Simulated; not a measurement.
# CoMn, PBE: a self-consistent calculation at fixed positions

Program: an electronic-structure code (development build), plane waves with its own PAW datasets. The cell is a known structure type with other elements put in, at an estimated volume, with no exact symmetry. It was generated, and needn't be a real material.

## Input

Lengths are in Å, energies in eV and positions fractional. Keys for the starting density, mixing and convergence are left out.

```yaml
crystal:
  lattice:
    - [2.842521, -0.08611392, -0.05160501]
    - [0.06372065, 2.88669898, 0.10912823]
    - [0.07826347, 0.00840091, 2.91854991]
  atoms:
    - { symbol: Co, position: [0.990462892, 0.013378765, 0.991980667], spin: 1.9, spin_axis: [0.0, 0.0, 1.0] }
    - { symbol: Mn, position: [0.516460139, 0.518167778, 0.497087846], spin: 2.85, spin_axis: [1.0, 0.0, 0.0] }
kpoints:
  mp_grid: { grid: [6, 6, 6], shift: [0.5, 0.5, 0.5] }
magnetization:
  noncollinear: true
  spin_orbit: false
scf:
  occupations: { method: fermi_dirac }
hamiltonian:
  pseudopotentials: { kind: paw }
  xc: pbe
basis:
  ecutwfc: 420
```

## Result

The moments were held by a constraint that the input above leaves out: spin_locking {"lock_directions": true}.

- Free energy: -9024.7087 eV per cell, -4512.3543 eV per atom (its zero depends on the PAW datasets)
- Energy extrapolated to zero smearing: -9024.6728 eV per cell
- Valence electrons: 32
- k-points at the start of the run: 108
- Spin: spinor wavefunctions
- Total spin moment of the cell: about (3.1, 0.0, 1.1) μB

Electrons near each atom are the smooth valence density's integral over a sphere (radii in Å: Co 1.39, Mn 1.40). The spheres may overlap, only waves up to 11 Å⁻¹ are summed, and the values aren't ionic charges. The spin moments are the program's own, under a smooth weight round each atom that overlaps its neighbours', so an atom can show some of a neighbour's spin and they needn't add up to the total.

| Atom | Electrons | Spin moment (x, y, z), μB |
|---|---|---|
| Co 1 | 16.86 | 0.10, 0.00, 1.09 |
| Mn 2 | 14.69 | 2.90, 0.00, 0.01 |

Long-wave Fourier components of the smooth valence density, as its integral over the cell times exp(-iG·r), in electrons:

| h k l | d, Å | Re | Im |
|---|---|---|---|
| 0 0 1 | 2.917 | 2.20 | 0.44 |
| 0 1 0 | 2.887 | 2.23 | 0.12 |
| 1 0 0 | 2.844 | 2.24 | 1.78 |
| 0 1 1 | 2.096 | 17.7 | -1.08 |
| 1 0 1 | 2.046 | 17.2 | 0.42 |
| 1 -1 0 | 2.035 | 17.1 | 1.47 |
| 1 0 -1 | 2.027 | 17.1 | -0.82 |
| 1 1 0 | 2.017 | 16.9 | -1.85 |
| 0 1 -1 | 2.011 | 16.9 | -2.27 |
| 1 -1 -1 | 1.687 | 1.90 | 0.80 |
| 1 1 1 | 1.687 | 2.05 | 1.43 |
| 1 -1 1 | 1.652 | 1.77 | 1.35 |
| 1 1 -1 | 1.632 | 2.05 | 0.79 |
| 0 0 2 | 1.458 | 11.8 | 0.87 |
